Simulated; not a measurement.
# PtF6Zn, r2SCAN with spin-orbit coupling: a self-consistent calculation at fixed positions

Program: an electronic-structure code (development build), plane waves with its own PAW datasets. The cell matches entry 1536605 of the Crystallography Open Database, at 1.045 times its volume per atom.

## Input

Lengths are in Å, energies in eV and positions fractional. Keys for the starting density, mixing and convergence are left out.

```yaml
crystal:
  lattice:
    - [2.527098, 4.377055, 0.0]
    - [-2.527098, 4.377055, 0.0]
    - [0.0, -2.918037, 4.675304]
  atoms:
    - { symbol: Pt, position: [0.0, 0.0, 0.0] }
    - { symbol: F, position: [0.234, 0.644, 0.745] }
    - { symbol: F, position: [0.867, 0.234, 0.745] }
    - { symbol: F, position: [0.644, 0.867, 0.745] }
    - { symbol: F, position: [0.766, 0.356, 0.255] }
    - { symbol: F, position: [0.133, 0.766, 0.255] }
    - { symbol: F, position: [0.356, 0.133, 0.255] }
    - { symbol: Zn, position: [0.5, 0.5, 0.5] }
kpoints:
  mp_grid: { grid: [4, 4, 4], shift: [0.0, 0.0, 0.0] }
magnetization:
  noncollinear: true
  spin_orbit: true
scf:
  occupations: { method: fermi_dirac }
hamiltonian:
  pseudopotentials: { kind: paw_fr }
  xc: r2scan
basis:
  ecutwfc: 500
```

## Result

- Free energy: -20691.8450 eV per cell, -2586.4806 eV per atom (its zero depends on the PAW datasets)
- Energy extrapolated to zero smearing: -20691.8450 eV per cell
- Valence electrons: 72
- k-points at the start of the run: 64 (the crystal's symmetry wasn't imposed)
- Spin: spinor wavefunctions, with every site's spin moment under 0.01 μB

Electrons near each atom are the smooth valence density's integral over a sphere (radii in Å: Pt 1.40, F 0.96, Zn 1.40). The spheres may overlap, only waves up to 11 Å⁻¹ are summed, and the values aren't ionic charges.

| Atom | Electrons |
|---|---|
| Pt 1 | 17.68 |
| F 2 | 6.78 |
| F 3 | 6.78 |
| F 4 | 6.78 |
| F 5 | 6.78 |
| F 6 | 6.78 |
| F 7 | 6.78 |
| Zn 8 | 11.70 |

Long-wave Fourier components of the smooth valence density, as its integral over the cell times exp(-iG·r), in electrons:

| h k l | d, Å | Re | Im |
|---|---|---|---|
| 0 0 1 | 4.675 | 2.85 | 0.00 |
| 0 1 0 | 4.178 | 5.56 | 0.00 |
| 1 0 0 | 4.178 | 5.56 | 0.00 |
| 1 1 -1 | 4.178 | 5.56 | 0.00 |
| 0 1 -1 | 3.713 | 27.7 | 0.00 |
| 1 0 -1 | 3.713 | 27.7 | 0.00 |
| 1 1 0 | 3.713 | 27.7 | 0.00 |
| 0 1 1 | 2.737 | 12.1 | 0.00 |
| 1 0 1 | 2.737 | 12.1 | 0.00 |
| 1 1 -2 | 2.737 | 12.1 | 0.00 |
| 1 -1 0 | 2.527 | 3.31 | 0.00 |
| 1 2 -1 | 2.527 | 3.31 | 0.00 |
| 2 1 -1 | 2.527 | 3.31 | 0.00 |
| 0 1 -2 | 2.362 | -0.80 | 0.00 |

This state isn't known to be the ground state.
